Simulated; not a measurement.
# RbF3V, a composed functional: a self-consistent calculation at fixed positions

Program: an electronic-structure code (development build), plane waves with its own PAW datasets. The cell is strained, with displaced atoms. It was generated, and needn't be a real material.

## Input

Lengths are in Å, energies in eV and positions fractional. Keys for the starting density, mixing and convergence are left out.

```yaml
crystal:
  lattice:
    - [4.202248, 0.030486, 0.044099]
    - [0.030486, 4.150896, 0.01431]
    - [0.044099, 0.01431, 4.279755]
  atoms:
    - { symbol: Rb, position: [0.991586, 0.957721, 0.002422], spin: 0.0 }
    - { symbol: F, position: [0.477157, 0.552169, 0.051411], spin: 0.0 }
    - { symbol: F, position: [0.01528, 0.470716, 0.522294], spin: 0.0 }
    - { symbol: F, position: [0.519603, 0.007962, 0.477207], spin: 0.0 }
    - { symbol: V, position: [0.471743, 0.546056, 0.496165], spin: 2.0 }
kpoints:
  mp_grid: { grid: [3, 3, 3], shift: [0, 0, 0] }
magnetization:
  spin_polarized: true
scf:
  occupations: { method: fermi_dirac, width: 0.0627 }
hamiltonian:
  pseudopotentials: { kind: paw }
  xc:
    exchange: pbe
    correlation: pbe
    exx: { coeff: 0.234, omega: 0.246 }
basis:
  ecutwfc: 420
```

## Result

The hybrid ran on the mesh above. Its free energy and density were then corrected to a 4×4×4 mesh, by adding the change that a PBE run showed between the two meshes.

- Free energy: -8611.1676 eV per cell, -1722.2335 eV per atom (its zero depends on the PAW datasets)
- Valence electrons: 43
- k-points at the start of the run: 14
- Spin: collinear
- Total spin moment of the cell: about 3.0 μB

Electrons near each atom are the smooth valence density's integral over a sphere (radii in Å: Rb 1.40, F 0.96, V 1.40). The spheres may overlap, only waves up to 11 Å⁻¹ are summed, and the values aren't ionic charges. The spin moments are the program's own, from other spheres that don't overlap.

| Atom | Electrons | Spin moment, μB |
|---|---|---|
| Rb 1 | 7.49 | 0.00 |
| F 2 | 6.79 | 0.03 |
| F 3 | 6.77 | 0.03 |
| F 4 | 6.79 | 0.03 |
| V 5 | 12.49 | 2.10 |

Long-wave Fourier components of the smooth valence density, as its integral over the cell times exp(-iG·r), in electrons:

| h k l | d, Å | Re | Im |
|---|---|---|---|
| 0 0 1 | 4.279 | -10.7 | -2.38 |
| 1 0 0 | 4.201 | -10.2 | -2.20 |
| 0 1 0 | 4.151 | -9.80 | 4.93 |
| 1 0 1 | 3.029 | 7.15 | 4.30 |
| 0 1 1 | 2.989 | 7.71 | 1.92 |
| 1 1 0 | 2.974 | 6.72 | -0.19 |
| 0 1 -1 | 2.970 | 6.18 | 1.40 |
| 1 0 -1 | 2.967 | 7.23 | -2.63 |
| 1 -1 0 | 2.932 | 5.46 | 7.31 |
| 1 1 1 | 2.465 | 9.71 | -1.24 |
| 1 -1 1 | 2.429 | 10.6 | -5.02 |
| 1 1 -1 | 2.420 | 9.73 | 2.21 |
| 1 -1 -1 | 2.407 | 9.25 | -1.92 |
| 0 0 2 | 2.139 | 20.3 | -2.38 |

This state isn't known to be the ground state.
